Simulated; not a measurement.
# Cd2Se4O10, r2SCAN: a self-consistent calculation at fixed positions

Program: an electronic-structure code (development build), plane waves with its own PAW datasets. The cell is a known structure type with other elements put in, at an estimated volume, with no exact symmetry. It was generated, and needn't be a real material.

## Input

Lengths are in Å, energies in eV and positions fractional. Keys for the starting density, mixing and convergence are left out.

```yaml
crystal:
  lattice:
    - [3.7719257, 5.64176232, -0.180187]
    - [4.28773263, -6.00741558, -0.37722017]
    - [3.330943, -0.22590064, -5.68992824]
  atoms:
    - { symbol: Cd, position: [0.61171, 0.437732, 0.745688] }
    - { symbol: Cd, position: [0.408262, 0.596028, 0.25268] }
    - { symbol: Se, position: [0.291172, 0.004782, 0.399065] }
    - { symbol: Se, position: [0.996374, 0.722741, 0.097546] }
    - { symbol: Se, position: [0.720243, 0.987863, 0.610885] }
    - { symbol: Se, position: [0.017221, 0.300746, 0.861295] }
    - { symbol: O, position: [0.476317, 0.926685, 0.257592] }
    - { symbol: O, position: [0.076559, 0.529856, 0.23128] }
    - { symbol: O, position: [0.525737, 0.104695, 0.711021] }
    - { symbol: O, position: [0.923745, 0.484076, 0.749539] }
    - { symbol: O, position: [0.433401, 0.295092, 0.182953] }
    - { symbol: O, position: [0.745113, 0.602384, 0.312989] }
    - { symbol: O, position: [0.599561, 0.720853, 0.839946] }
    - { symbol: O, position: [0.255394, 0.394319, 0.675735] }
    - { symbol: O, position: [0.063399, 0.897159, 0.260921] }
    - { symbol: O, position: [0.898654, 0.079607, 0.74864] }
kpoints:
  mp_grid: { grid: [3, 3, 4], shift: [0.5, 0.5, 0.5] }
magnetization:
  spin_polarized: false
scf:
  occupations: { method: cold, width: 0.0868 }
  lower_state_search: "off"
hamiltonian:
  pseudopotentials: { kind: paw }
  xc: r2scan
basis:
  ecutwfc: 500
```

## Result

- Free energy: -44119.3298 eV per cell, -2757.4581 eV per atom (its zero depends on the PAW datasets)
- Energy extrapolated to zero smearing: -44119.3298 eV per cell
- Valence electrons: 164
- k-points at the start of the run: 18
- Spin: not polarised

Electrons near each atom are the smooth valence density's integral over a sphere (radii in Å: Cd 1.40, Se 1.40, O 0.95). The spheres may overlap, only waves up to 11 Å⁻¹ are summed, and the values aren't ionic charges.

| Atom | Electrons |
|---|---|
| Cd 1 | 18.56 |
| Cd 2 | 18.53 |
| Se 3 | 15.68 |
| Se 4 | 16.66 |
| Se 5 | 15.96 |
| Se 6 | 17.22 |
| O 7 | 5.67 |
| O 8 | 5.72 |
| O 9 | 5.54 |
| O 10 | 5.79 |
| O 11 | 5.66 |
| O 12 | 5.95 |
| O 13 | 5.76 |
| O 14 | 6.16 |
| O 15 | 5.58 |
| O 16 | 5.70 |

Long-wave Fourier components of the smooth valence density, as its integral over the cell times exp(-iG·r), in electrons:

| h k l | d, Å | Re | Im |
|---|---|---|---|
| 0 1 0 | 5.939 | -13.3 | 4.67 |
| 1 -1 0 | 5.806 | 4.05 | -1.02 |
| 0 1 1 | 5.739 | 18.1 | 1.28 |
| 1 0 0 | 5.634 | -8.01 | 3.06 |
| 0 0 1 | 5.445 | -3.06 | 2.46 |
| 1 0 1 | 5.340 | -19.9 | 4.86 |
| 1 -1 -1 | 4.021 | 19.2 | -2.03 |
| 1 1 1 | 4.020 | 6.89 | -1.83 |
| 1 -1 1 | 3.924 | -16.9 | 0.65 |
| 0 2 1 | 3.456 | -61.3 | 4.98 |
| 1 -2 0 | 3.439 | -22.5 | -1.73 |
| 1 -2 -1 | 3.430 | 25.0 | 2.91 |
| 1 1 0 | 3.332 | 1.39 | -0.60 |
| 0 1 -1 | 3.265 | -55.8 | 5.21 |

This state isn't known to be the ground state.
